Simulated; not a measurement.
# Na2Sn2Cl6, a composed functional: a self-consistent calculation at fixed positions

Program: an electronic-structure code (development build), plane waves with its own PAW datasets. The cell is a known structure type with other elements put in, then strained and with its atoms displaced. It was generated, and needn't be a real material.

## Input

Lengths are in Å, energies in eV and positions fractional. Keys for the starting density, mixing and convergence are left out.

```yaml
crystal:
  lattice:
    - [6.952955, 0.042199, -0.098496]
    - [-3.439932, 5.998928, 0.155487]
    - [-3.557084, 2.10114, 6.440175]
  atoms:
    - { symbol: Na, position: [0.148847, 0.846495, 0.448251] }
    - { symbol: Na, position: [0.8496, 0.134969, 0.554389] }
    - { symbol: Sn, position: [0.308895, 0.648837, 0.018373] }
    - { symbol: Sn, position: [0.66062, 0.331397, 0.97198] }
    - { symbol: Cl, position: [0.452464, 0.927849, 0.253198] }
    - { symbol: Cl, position: [0.062535, 0.282992, 0.223771] }
    - { symbol: Cl, position: [0.71408, 0.544438, 0.232169] }
    - { symbol: Cl, position: [0.537208, 0.048088, 0.773283] }
    - { symbol: Cl, position: [0.929355, 0.708953, 0.777275] }
    - { symbol: Cl, position: [0.274769, 0.441433, 0.767211] }
kpoints:
  mp_grid: { grid: [2, 2, 2], shift: [0, 0, 0] }
magnetization:
  spin_polarized: false
scf:
  occupations: { method: gaussian, width: 0.0814 }
hamiltonian:
  pseudopotentials: { kind: paw }
  xc: { exchange: pbe, correlation: pbe, exx: { coeff: 0.439 } }
basis:
  ecutwfc: 420
```

## Result

The hybrid ran on the mesh above. Its free energy and density were then corrected to a 3×3×3 mesh, by adding the change that a PBE run showed between the two meshes.

- Free energy: -21532.1709 eV per cell, -2153.2171 eV per atom (its zero depends on the PAW datasets)
- Valence electrons: 88
- k-points at the start of the run: 8
- Spin: not polarised

Electrons near each atom are the smooth valence density's integral over a sphere (radii in Å: Na 1.40, Sn 1.40, Cl 1.28). The spheres may overlap, only waves up to 11 Å⁻¹ are summed, and the values aren't ionic charges.

| Atom | Electrons |
|---|---|
| Na 1 | 8.17 |
| Na 2 | 8.17 |
| Sn 3 | 12.13 |
| Sn 4 | 12.09 |
| Cl 5 | 6.27 |
| Cl 6 | 6.34 |
| Cl 7 | 6.27 |
| Cl 8 | 6.30 |
| Cl 9 | 6.35 |
| Cl 10 | 6.28 |

Long-wave Fourier components of the smooth valence density, as its integral over the cell times exp(-iG·r), in electrons:

| h k l | d, Å | Re | Im |
|---|---|---|---|
| 0 0 1 | 6.351 | 12.4 | 0.68 |
| 1 -1 -1 | 5.782 | -7.56 | -0.70 |
| 1 0 0 | 5.756 | -3.95 | -1.10 |
| 0 1 0 | 5.679 | -5.68 | 0.08 |
| 0 1 1 | 5.172 | -18.2 | -1.25 |
| 1 0 -1 | 5.125 | -14.3 | -0.46 |
| 1 -1 0 | 4.972 | -18.8 | 0.27 |
| 1 -1 -2 | 3.808 | -24.0 | 1.96 |
| 1 0 1 | 3.730 | -18.9 | -0.88 |
| 0 1 -1 | 3.671 | -22.5 | -1.55 |
| 1 1 0 | 3.494 | 18.7 | 2.60 |
| 2 -1 -1 | 3.475 | 20.0 | 0.83 |
| 1 -2 -1 | 3.455 | 20.0 | -1.97 |
| 0 1 2 | 3.273 | -4.70 | 0.42 |

This state isn't known to be the ground state.
